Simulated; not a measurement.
# Ca2ZnC2O6, r2SCAN: a self-consistent calculation at fixed positions

Program: an electronic-structure code (development build), plane waves with its own PAW datasets. The cell is a known structure type with other elements put in, then strained and with its atoms displaced. It was generated, and needn't be a real material.

## Input

Lengths are in Å, energies in eV and positions fractional. Keys for the starting density, mixing and convergence are left out.

```yaml
crystal:
  lattice:
    - [4.97275, -0.00462, 0.000218]
    - [-2.490376, 4.323113, -0.008354]
    - [-2.487468, 1.432039, 5.524393]
  atoms:
    - { symbol: Ca, position: [0.241312, 0.836094, 0.602908] }
    - { symbol: Ca, position: [0.792445, 0.201428, 0.431807] }
    - { symbol: Zn, position: [0.032579, 0.018912, 0.006307] }
    - { symbol: C, position: [0.396568, 0.584863, 0.232892] }
    - { symbol: C, position: [0.605374, 0.432232, 0.759601] }
    - { symbol: O, position: [0.683686, 0.658974, 0.227351] }
    - { symbol: O, position: [0.280383, 0.817643, 0.224592] }
    - { symbol: O, position: [0.220774, 0.333356, 0.236435] }
    - { symbol: O, position: [0.297774, 0.281257, 0.789891] }
    - { symbol: O, position: [0.677408, 0.18803, 0.75763] }
    - { symbol: O, position: [0.794589, 0.688525, 0.766205] }
kpoints:
  mp_grid: { grid: [4, 4, 3], shift: [0.0, 0.0, 0.0] }
magnetization:
  spin_polarized: false
scf:
  occupations: { method: fermi_dirac, width: 0.0694 }
  lower_state_search: "off"
hamiltonian:
  pseudopotentials: { kind: paw }
  xc: r2scan
basis:
  ecutwfc: 500
```

## Result

- Free energy: -10881.5970 eV per cell, -989.2361 eV per atom (its zero depends on the PAW datasets)
- Energy extrapolated to zero smearing: -10881.5565 eV per cell
- Valence electrons: 76
- k-points at the start of the run: 26
- Spin: not polarised

Electrons near each atom are the smooth valence density's integral over a sphere (radii in Å: Ca 1.40, Zn 1.40, C 1.06, O 0.95). The spheres may overlap, only waves up to 11 Å⁻¹ are summed, and the values aren't ionic charges.

| Atom | Electrons |
|---|---|
| Ca 1 | 8.68 |
| Ca 2 | 8.62 |
| Zn 3 | 12.10 |
| C 4 | 6.21 |
| C 5 | 5.87 |
| O 6 | 5.98 |
| O 7 | 5.86 |
| O 8 | 6.31 |
| O 9 | 5.93 |
| O 10 | 5.91 |
| O 11 | 6.22 |

Long-wave Fourier components of the smooth valence density, as its integral over the cell times exp(-iG·r), in electrons:

| h k l | d, Å | Re | Im |
|---|---|---|---|
| 0 0 1 | 5.527 | 1.66 | 1.07 |
| 0 1 0 | 4.185 | 6.31 | -2.07 |
| 1 -1 -1 | 4.173 | 7.29 | -0.18 |
| 1 0 0 | 4.167 | 2.79 | -2.96 |
| 1 -1 0 | 3.830 | 8.29 | -3.53 |
| 0 1 1 | 3.826 | 9.32 | 3.18 |
| 1 0 -1 | 3.825 | 12.7 | -2.45 |
| 0 1 -1 | 2.997 | -1.19 | -2.51 |
| 1 -1 -2 | 2.986 | 0.05 | 0.45 |
| 1 0 1 | 2.984 | 0.12 | -4.10 |
| 0 0 2 | 2.764 | -15.1 | -1.89 |
| 1 -1 1 | 2.632 | 26.6 | -2.21 |
| 1 0 -2 | 2.630 | 23.6 | -0.05 |
| 0 1 2 | 2.626 | 26.6 | -4.69 |

This state isn't known to be the ground state.
